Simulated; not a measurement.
# Sb2Na2Ti2O, PBE: a self-consistent calculation at fixed positions

Program: an electronic-structure code (development build), plane waves with its own PAW datasets. The cell is a slab in vacuum. It was generated, and needn't be a real material.

## Input

Lengths are in Å, energies in eV and positions fractional. Keys for the starting density, mixing and convergence are left out.

```yaml
crystal:
  lattice:
    - [5.96066, 0.0, 0.0]
    - [-0.050356, 8.865592, 0.0]
    - [0.0, 0.0, 15.569045]
  atoms:
    - { symbol: Sb, position: [0.941246, 0.798532, 0.072205] }
    - { symbol: Sb, position: [0.410508, 0.354366, 0.153857] }
    - { symbol: Na, position: [0.964239, 0.455469, 0.137251] }
    - { symbol: Na, position: [0.425778, 0.700483, 0.089305] }
    - { symbol: Ti, position: [0.694391, 0.086103, 0.113514] }
    - { symbol: Ti, position: [0.188519, 0.070006, 0.11357] }
    - { symbol: O, position: [0.4456, 0.008332, 0.02441] }
kpoints:
  mp_grid: { grid: [3, 2, 1], shift: [0.0, 0.5, 0.0] }
magnetization:
  spin_polarized: false
scf:
  occupations: { method: fermi_dirac }
  lower_state_search: "off"
hamiltonian:
  pseudopotentials: { kind: paw }
  xc: pbe
basis:
  ecutwfc: 420
```

## Result

- Free energy: -21506.2643 eV per cell, -3072.3235 eV per atom (its zero depends on the PAW datasets)
- Energy extrapolated to zero smearing: -21506.1716 eV per cell
- Valence electrons: 78
- k-points at the start of the run: 3
- Spin: not polarised

Electrons near each atom are the smooth valence density's integral over a sphere (radii in Å: Sb 1.40, Na 1.40, Ti 1.40, O 0.95). The spheres may overlap, only waves up to 11 Å⁻¹ are summed, and the values aren't ionic charges.

| Atom | Electrons |
|---|---|
| Sb 1 | 13.07 |
| Sb 2 | 13.10 |
| Na 3 | 8.25 |
| Na 4 | 8.22 |
| Ti 5 | 10.53 |
| Ti 6 | 10.57 |
| O 7 | 5.45 |

Long-wave Fourier components of the smooth valence density, as its integral over the cell times exp(-iG·r), in electrons:

| h k l | d, Å | Re | Im |
|---|---|---|---|
| 0 0 1 | 15.569 | 58.3 | -46.0 |
| 0 1 0 | 8.866 | 10.4 | -2.78 |
| 0 0 2 | 7.785 | 14.6 | -62.7 |
| 0 1 1 | 7.704 | 4.40 | 2.03 |
| 0 1 -1 | 7.704 | 19.3 | 3.57 |
| 1 0 0 | 5.961 | -3.28 | -5.89 |
| 0 1 2 | 5.850 | 8.66 | 7.91 |
| 0 1 -2 | 5.850 | 18.0 | 18.4 |
| 1 0 1 | 5.567 | -5.77 | -1.28 |
| 1 0 -1 | 5.567 | 2.92 | -5.50 |
| 0 0 3 | 5.190 | -22.6 | -45.9 |
| 1 -1 0 | 4.960 | 4.71 | -8.28 |
| 1 1 0 | 4.934 | -4.99 | 13.3 |
| 1 0 2 | 4.733 | -2.96 | 2.01 |

This state isn't known to be the ground state.
